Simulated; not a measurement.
# K2Co2S4, PBEsol: a self-consistent calculation at fixed positions

Program: an electronic-structure code (development build), plane waves with its own PAW datasets. The cell is a known structure type with other elements put in, at an estimated volume. It was generated, and needn't be a real material.

## Input

Lengths are in Å, energies in eV and positions fractional. Keys for the starting density, mixing and convergence are left out.

```yaml
crystal:
  lattice:
    - [4.54125819, 0.0, 0.0]
    - [0.0, 8.88079256, 0.0]
    - [0.03442221, 0.0, 4.54474567]
  atoms:
    - { symbol: K, position: [0.75, 0.1976, 0.25] }
    - { symbol: K, position: [0.25, 0.8024, 0.75] }
    - { symbol: Co, position: [0.75, 0.5938, 0.25], spin: 3, spin_axis: [-0.22217, -0.0876, 0.97106] }
    - { symbol: Co, position: [0.25, 0.4062, 0.75], spin: 3, spin_axis: [-0.50739, 0.77215, -0.38254] }
    - { symbol: S, position: [0.75, 0.849, 0.25] }
    - { symbol: S, position: [0.25, 0.151, 0.75] }
    - { symbol: S, position: [0.25, 0.5, 0.25] }
    - { symbol: S, position: [0.75, 0.5, 0.75] }
kpoints:
  mp_grid: { grid: [4, 2, 4], shift: [0.0, 0.5, 0.0] }
magnetization:
  noncollinear: true
  spin_orbit: false
scf:
  occupations: { method: fermi_dirac }
hamiltonian:
  pseudopotentials: { kind: paw }
  xc: pbesol
basis:
  ecutwfc: 420
```

## Result

- Free energy: -16761.4171 eV per cell, -2095.1771 eV per atom (its zero depends on the PAW datasets)
- Energy extrapolated to zero smearing: -16761.2675 eV per cell
- Valence electrons: 76
- k-points at the start of the run: 10
- Spin: spinor wavefunctions
- Total spin moment of the cell: about (0.0, 0.0, 0.0) μB

Electrons near each atom are the smooth valence density's integral over a sphere (radii in Å: K 1.40, Co 1.39, S 1.32). The spheres may overlap, only waves up to 11 Å⁻¹ are summed, and the values aren't ionic charges. The spin moments are the program's own, under a smooth weight round each atom that overlaps its neighbours', so an atom can show some of a neighbour's spin and they needn't add up to the total.

| Atom | Electrons | Spin moment (x, y, z), μB |
|---|---|---|
| K 1 | 7.86 | 0.00, 0.00, 0.00 |
| K 2 | 7.86 | 0.00, 0.00, 0.00 |
| Co 3 | 16.53 | 0.30, -0.90, 1.41 |
| Co 4 | 16.53 | -0.30, 0.90, -1.41 |
| S 5 | 5.16 | 0.06, -0.18, 0.28 |
| S 6 | 5.16 | -0.06, 0.18, -0.28 |
| S 7 | 5.29 | 0.00, 0.00, 0.00 |
| S 8 | 5.29 | 0.00, 0.00, 0.00 |

Long-wave Fourier components of the smooth valence density, as its integral over the cell times exp(-iG·r), in electrons:

| h k l | d, Å | Re | Im |
|---|---|---|---|
| 0 1 0 | 8.881 | -26.2 | 0.00 |
| 0 2 0 | 4.440 | 6.03 | 0.00 |
| 0 1 1 | 4.046 | 10.2 | 0.00 |
| 0 1 -1 | 4.046 | -10.2 | 0.00 |
| 1 1 0 | 4.043 | -10.2 | 0.00 |
| 1 -1 0 | 4.043 | 10.2 | 0.00 |
| 1 0 1 | 3.225 | 36.5 | 0.00 |
| 1 0 -1 | 3.200 | -36.4 | 0.00 |
| 0 2 1 | 3.176 | -24.8 | 0.00 |
| 0 2 -1 | 3.176 | 24.8 | 0.00 |
| 1 2 0 | 3.175 | 24.8 | 0.00 |
| 1 -2 0 | 3.175 | -24.8 | 0.00 |
| 1 1 1 | 3.031 | -9.26 | 0.00 |
| 1 -1 1 | 3.031 | -9.26 | 0.00 |

This state isn't known to be the ground state.
